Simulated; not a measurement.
# FeNi, PBE0: a self-consistent calculation at fixed positions

Program: an electronic-structure code (development build), plane waves with its own PAW datasets. The cell is a known structure type with other elements put in, at an estimated volume. It was generated, and needn't be a real material.

## Input

Lengths are in Å, energies in eV and positions fractional. Keys for the starting density, mixing and convergence are left out.

```yaml
crystal:
  lattice:
    - [2.806209, 0.0, 0.0]
    - [0.0, 2.806209, 0.0]
    - [0.0, 0.0, 2.806209]
  atoms:
    - { symbol: Fe, position: [0.5, 0.5, 0.5], spin: 4.0 }
    - { symbol: Ni, position: [0.0, 0.0, 0.0], spin: 2.0 }
kpoints:
  mp_grid: { grid: [4, 4, 4], shift: [0, 0, 0] }
magnetization:
  spin_polarized: true
scf:
  occupations: { method: fermi_dirac, width: 0.1402 }
hamiltonian:
  pseudopotentials: { kind: paw }
  xc: pbe0
basis:
  ecutwfc: 420
```

## Result

The hybrid ran on the mesh above. Its free energy and density were then corrected to a 6×6×6 mesh, by adding the change that a PBE run showed between the two meshes.

- Free energy: -10317.3466 eV per cell, -5158.6733 eV per atom (its zero depends on the PAW datasets)
- Valence electrons: 34
- Spin: collinear
- Total spin moment of the cell: about 3.5 μB

Electrons near each atom are the smooth valence density's integral over a sphere (radii in Å: Fe 1.40, Ni 1.38). The spheres may overlap, only waves up to 11 Å⁻¹ are summed, and the values aren't ionic charges. The spin moments are the program's own, from other spheres that don't overlap.

| Atom | Electrons | Spin moment, μB |
|---|---|---|
| Fe 1 | 15.89 | 3.25 |
| Ni 2 | 18.09 | 0.89 |

Long-wave Fourier components of the smooth valence density, as the integral over the cell of the density times exp(-iG·r), in electrons:

| h k l | d, Å | Re | Im |
|---|---|---|---|
| 0 0 1 | 2.806 | 2.28 | 0.00 |
| 0 1 0 | 2.806 | 2.28 | 0.00 |
| 1 0 0 | 2.806 | 2.22 | 0.00 |
| 0 1 1 | 1.984 | 18.8 | 0.00 |
| 0 1 -1 | 1.984 | 18.6 | 0.00 |
| 1 0 1 | 1.984 | 18.7 | 0.00 |
| 1 0 -1 | 1.984 | 18.7 | 0.00 |
| 1 1 0 | 1.984 | 18.7 | 0.00 |
| 1 -1 0 | 1.984 | 18.7 | 0.00 |
| 1 1 1 | 1.620 | 1.84 | 0.00 |
| 1 1 -1 | 1.620 | 2.02 | 0.00 |
| 1 -1 1 | 1.620 | 2.02 | 0.00 |
| 1 -1 -1 | 1.620 | 1.84 | 0.00 |
| 0 0 2 | 1.403 | 12.6 | 0.00 |

This state isn't known to be the ground state. The atoms' spin moments are those before the correction to the finer mesh.
